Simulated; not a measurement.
# LiBa2RuO6, LDA: a self-consistent calculation at fixed positions

Program: an electronic-structure code (development build), plane waves with its own PAW datasets. The cell is a known structure type with other elements put in, at an estimated volume. It was generated, and needn't be a real material.

## Input

Lengths are in Å, energies in eV and positions fractional. Keys for the starting density, mixing and convergence are left out.

```yaml
crystal:
  lattice:
    - [0.0, 4.028424, 4.028424]
    - [4.028424, 0.0, 4.028424]
    - [4.028424, 4.028424, 0.0]
  atoms:
    - { symbol: Li, position: [0.5, 0.5, 0.5] }
    - { symbol: Ba, position: [0.25, 0.25, 0.25] }
    - { symbol: Ba, position: [0.75, 0.75, 0.75] }
    - { symbol: Ru, position: [0.0, 0.0, 0.0] }
    - { symbol: O, position: [0.767, 0.233, 0.233] }
    - { symbol: O, position: [0.233, 0.767, 0.233] }
    - { symbol: O, position: [0.233, 0.767, 0.767] }
    - { symbol: O, position: [0.767, 0.233, 0.767] }
    - { symbol: O, position: [0.233, 0.233, 0.767] }
    - { symbol: O, position: [0.767, 0.767, 0.233] }
kpoints:
  mp_grid: { grid: [4, 4, 4], shift: [0.0, 0.0, 0.0] }
magnetization:
  spin_polarized: false
scf:
  occupations: { method: fermi_dirac }
  lower_state_search: "off"
hamiltonian:
  pseudopotentials: { kind: paw }
  xc: lda
basis:
  ecutwfc: 420
```

## Result

- Free energy: -20855.7814 eV per cell, -2085.5781 eV per atom (its zero depends on the PAW datasets)
- Energy extrapolated to zero smearing: -20855.7071 eV per cell
- Valence electrons: 75
- k-points at the start of the run: 8
- Spin: not polarised

Electrons near each atom are the smooth valence density's integral over a sphere (radii in Å: Li 1.40, Ba 1.40, Ru 1.40, O 0.95). The spheres may overlap, only waves up to 11 Å⁻¹ are summed, and the values aren't ionic charges.

| Atom | Electrons |
|---|---|
| Li 1 | 3.13 |
| Ba 2 | 7.38 |
| Ba 3 | 7.38 |
| Ru 4 | 16.63 |
| O 5 | 5.63 |
| O 6 | 5.63 |
| O 7 | 5.63 |
| O 8 | 5.63 |
| O 9 | 5.63 |
| O 10 | 5.63 |

Long-wave Fourier components of the smooth valence density, as its integral over the cell times exp(-iG·r), in electrons:

| h k l | d, Å | Re | Im |
|---|---|---|---|
| 0 0 1 | 4.652 | 13.5 | 0.00 |
| 0 1 0 | 4.652 | 13.5 | 0.00 |
| 1 0 0 | 4.652 | 13.5 | 0.00 |
| 1 1 1 | 4.652 | 13.5 | 0.00 |
| 0 1 1 | 4.028 | 13.6 | 0.00 |
| 1 0 1 | 4.028 | 13.6 | 0.00 |
| 1 1 0 | 4.028 | 13.6 | 0.00 |
| 0 1 -1 | 2.849 | 8.65 | 0.00 |
| 1 0 -1 | 2.849 | 8.65 | 0.00 |
| 1 1 2 | 2.849 | 8.65 | 0.00 |
| 1 -1 0 | 2.849 | 8.65 | 0.00 |
| 1 2 1 | 2.849 | 8.65 | 0.00 |
| 2 1 1 | 2.849 | 8.65 | 0.00 |
| 0 1 2 | 2.429 | 5.05 | 0.00 |

This state isn't known to be the ground state.
